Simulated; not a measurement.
# Pr2Cu2Ga6, PBE +U: a self-consistent calculation at fixed positions

Program: an electronic-structure code (development build), plane waves with its own PAW datasets. The cell matches entry 4344613 of the Crystallography Open Database, at 0.983 times its volume per atom.

## Input

Lengths are in Å, energies in eV and positions fractional. Keys for the starting density, mixing and convergence are left out.

```yaml
crystal:
  lattice:
    - [0.0, 0.0, 10.42928995]
    - [4.18523921, 0.0, 0.0]
    - [0.0, 4.18523921, 0.0]
  atoms:
    - { symbol: Pr, position: [0.1486, 0.0, 0.0], spin: 2.0 }
    - { symbol: Pr, position: [0.6486, 0.5, 0.5], spin: -2.0 }
    - { symbol: Cu, position: [0.01808, 0.5, 0.5], spin: 1.0 }
    - { symbol: Cu, position: [0.51808, 0.0, 0.0], spin: -1.0 }
    - { symbol: Ga, position: [0.39842, 0.0, 0.5] }
    - { symbol: Ga, position: [0.89842, 0.5, 0.0] }
    - { symbol: Ga, position: [0.39842, 0.5, 0.0] }
    - { symbol: Ga, position: [0.89842, 0.0, 0.5] }
    - { symbol: Ga, position: [0.2444, 0.5, 0.5] }
    - { symbol: Ga, position: [0.7444, 0.0, 0.0] }
kpoints:
  mp_grid: { grid: [2, 4, 4], shift: [0.0, 0.0, 0.0] }
magnetization:
  spin_polarized: true
scf:
  occupations: { method: fermi_dirac }
hamiltonian:
  pseudopotentials: { kind: paw }
  xc: pbe
  hubbard:
    projectors: all-electron-ortho-atomic
    sites:
      - { species: Cu, l: d, u_eff: 4.31 }
      - { species: Pr, l: f, u_eff: 3.54 }
basis:
  ecutwfc: 420
```

## Result

- Free energy: -49820.4975 eV per cell, -4982.0498 eV per atom (its zero depends on the PAW datasets)
- Energy extrapolated to zero smearing: -49820.4544 eV per cell
- Valence electrons: 142
- k-points at the start of the run: 20 (the crystal's symmetry wasn't imposed)
- Spin: collinear
- Total spin moment of the cell: about 0.0 μB

Electrons near each atom are the smooth valence density's integral over a sphere (radii in Å: Pr 1.40, Cu 1.40, Ga 1.40). The spheres may overlap, only waves up to 11 Å⁻¹ are summed, and the values aren't ionic charges. The spin moments are the program's own, from other spheres that don't overlap.

| Atom | Electrons | Spin moment, μB |
|---|---|---|
| Pr 1 | 10.37 | 2.02 |
| Pr 2 | 10.37 | -2.02 |
| Cu 3 | 18.92 | 0.00 |
| Cu 4 | 18.92 | 0.00 |
| Ga 5 | 12.21 | 0.00 |
| Ga 6 | 12.21 | 0.00 |
| Ga 7 | 12.21 | 0.00 |
| Ga 8 | 12.21 | 0.00 |
| Ga 9 | 12.35 | 0.00 |
| Ga 10 | 12.35 | 0.00 |

Long-wave Fourier components of the smooth valence density, as its integral over the cell times exp(-iG·r), in electrons:

| h k l | d, Å | Re | Im |
|---|---|---|---|
| 2 0 0 | 5.215 | 18.7 | 15.7 |
| 1 0 1 | 3.884 | -23.8 | 12.1 |
| 1 0 -1 | 3.884 | -23.8 | 12.1 |
| 1 1 0 | 3.884 | -23.8 | 12.1 |
| 1 -1 0 | 3.884 | -23.8 | 12.1 |
| 0 1 1 | 2.959 | 21.7 | 0.00 |
| 0 1 -1 | 2.959 | 21.7 | 0.00 |
| 3 0 1 | 2.674 | -32.9 | -10.8 |
| 3 0 -1 | 2.674 | -32.9 | -10.8 |
| 3 1 0 | 2.674 | -32.9 | -10.8 |
| 3 -1 0 | 2.674 | -32.9 | -10.8 |
| 4 0 0 | 2.607 | 6.01 | 13.9 |
| 2 1 1 | 2.574 | -2.40 | -47.2 |
| 2 1 -1 | 2.574 | -2.40 | -47.2 |

A later search on this cell and these settings reached a lower state, so the state above isn't the ground state. An open f shell has many self-consistent states, and a run often ends in a higher one.
